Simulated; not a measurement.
# SnSe4Cu2Zn, a composed functional: a self-consistent calculation at fixed positions

Program: an electronic-structure code (development build), plane waves with its own PAW datasets. The cell is a slab in vacuum. It was generated, and needn't be a real material.

## Input

Lengths are in Å, energies in eV and positions fractional. Keys for the starting density, mixing and convergence are left out.

```yaml
crystal:
  lattice:
    - [6.742487, 0.0, 0.0]
    - [2.412518, -5.111975, 0.0]
    - [0.0, 0.0, 16.825372]
  atoms:
    - { symbol: Sn, position: [0.061633, 0.47428, 0.0559] }
    - { symbol: Se, position: [0.38941, 0.579664, 0.092345] }
    - { symbol: Se, position: [0.75595, 0.862072, 0.019581] }
    - { symbol: Se, position: [0.591787, 0.959384, 0.240286] }
    - { symbol: Se, position: [0.979195, 0.255272, 0.171966] }
    - { symbol: Cu, position: [0.679126, 0.164946, 0.127184] }
    - { symbol: Cu, position: [0.904514, 0.557685, 0.283345] }
    - { symbol: Zn, position: [0.289428, 0.859541, 0.205082] }
kpoints:
  mp_grid: { grid: [3, 4, 1], shift: [0.5, 0.0, 0.0] }
magnetization:
  spin_polarized: false
scf:
  occupations: { method: fermi_dirac }
  lower_state_search: "off"
hamiltonian:
  pseudopotentials: { kind: paw }
  xc:
    exchange: { pbe: { weight: 1.0, kappa: 0.686, mu: 0.1214 } }
    correlation: pbesol
basis:
  ecutwfc: 420
```

## Result

- Free energy: -44088.6350 eV per cell, -5511.0794 eV per atom (its zero depends on the PAW datasets)
- Energy extrapolated to zero smearing: -44088.5856 eV per cell
- Valence electrons: 128
- k-points at the start of the run: 7
- Spin: not polarised

Electrons near each atom are the smooth valence density's integral over a sphere (radii in Å: Sn 1.40, Se 1.40, Cu 1.40, Zn 1.40). The spheres may overlap, only waves up to 11 Å⁻¹ are summed, and the values aren't ionic charges.

| Atom | Electrons |
|---|---|
| Sn 1 | 12.33 |
| Se 2 | 15.01 |
| Se 3 | 15.03 |
| Se 4 | 14.97 |
| Se 5 | 15.15 |
| Cu 6 | 18.59 |
| Cu 7 | 18.17 |
| Zn 8 | 11.27 |

Long-wave Fourier components of the smooth valence density, as its integral over the cell times exp(-iG·r), in electrons:

| h k l | d, Å | Re | Im |
|---|---|---|---|
| 0 0 1 | 16.825 | 62.6 | -88.1 |
| 0 0 2 | 8.413 | -19.7 | -57.1 |
| 1 0 0 | 6.098 | 6.73 | 26.0 |
| 1 0 1 | 5.733 | 14.2 | 5.49 |
| 1 0 -1 | 5.733 | -17.2 | 14.2 |
| 0 0 3 | 5.609 | -10.7 | -4.43 |
| 1 1 0 | 5.145 | -20.3 | 7.06 |
| 0 1 0 | 5.112 | -1.80 | 4.48 |
| 1 0 2 | 4.937 | -1.40 | 4.67 |
| 1 0 -2 | 4.937 | -3.54 | -9.96 |
| 1 1 1 | 4.920 | -3.17 | 28.9 |
| 1 1 -1 | 4.920 | 8.63 | 2.92 |
| 0 1 1 | 4.891 | -1.02 | -1.73 |
| 0 1 -1 | 4.891 | 1.67 | -0.60 |

This state isn't known to be the ground state.
